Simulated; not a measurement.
# Th2Mg4, PBE: a self-consistent calculation at fixed positions

Program: an electronic-structure code (development build), plane waves with its own PAW datasets. The cell is strained, with displaced atoms. It was generated, and needn't be a real material.

## Input

Lengths are in Å, energies in eV and positions fractional. Keys for the starting density, mixing and convergence are left out.

```yaml
crystal:
  lattice:
    - [-0.028158, 4.410589, 4.296239]
    - [4.374287, 0.014333, 4.253748]
    - [4.287665, 4.281477, 0.100955]
  atoms:
    - { symbol: Th, position: [0.004396, 0.999275, 0.002529] }
    - { symbol: Th, position: [0.25655, 0.231096, 0.269227] }
    - { symbol: Mg, position: [0.614451, 0.623495, 0.626449] }
    - { symbol: Mg, position: [0.131227, 0.629176, 0.620888] }
    - { symbol: Mg, position: [0.622229, 0.619404, 0.117922] }
    - { symbol: Mg, position: [0.612253, 0.128297, 0.640381] }
kpoints:
  mp_grid: { grid: [4, 4, 4], shift: [0.5, 0.0, 0.5] }
magnetization:
  spin_polarized: false
scf:
  occupations: { method: fermi_dirac }
hamiltonian:
  pseudopotentials: { kind: paw }
  xc: pbe
basis:
  ecutwfc: 420
```

## Result

- Free energy: -34162.4698 eV per cell, -5693.7450 eV per atom (its zero depends on the PAW datasets)
- Energy extrapolated to zero smearing: -34162.3638 eV per cell
- Valence electrons: 64
- k-points at the start of the run: 32
- Spin: not polarised

Electrons near each atom are the smooth valence density's integral over a sphere (radii in Å: Th 1.40, Mg 1.40). The spheres may overlap, only waves up to 11 Å⁻¹ are summed, and the values aren't ionic charges.

| Atom | Electrons |
|---|---|
| Th 1 | 8.47 |
| Th 2 | 8.48 |
| Mg 3 | 8.97 |
| Mg 4 | 8.98 |
| Mg 5 | 8.97 |
| Mg 6 | 8.97 |

Long-wave Fourier components of the smooth valence density, as its integral over the cell times exp(-iG·r), in electrons:

| h k l | d, Å | Re | Im |
|---|---|---|---|
| 1 0 0 | 5.043 | -5.97 | 2.94 |
| 1 1 1 | 5.002 | -4.39 | -4.46 |
| 0 1 0 | 4.976 | -3.79 | 4.32 |
| 0 0 1 | 4.845 | -4.72 | 5.25 |
| 0 1 1 | 4.344 | 0.31 | -0.15 |
| 1 0 1 | 4.336 | 0.01 | 0.80 |
| 1 1 0 | 4.222 | 1.12 | -0.67 |
| 1 -1 0 | 3.111 | 7.90 | -1.12 |
| 2 1 1 | 3.077 | 7.77 | 0.15 |
| 1 2 1 | 3.050 | 7.54 | 0.50 |
| 1 1 2 | 3.028 | 7.46 | -3.29 |
| 1 0 -1 | 3.006 | 7.24 | 2.69 |
| 0 1 -1 | 2.975 | 7.13 | 0.22 |
| 2 0 1 | 2.650 | 12.5 | 12.2 |

This state isn't known to be the ground state.
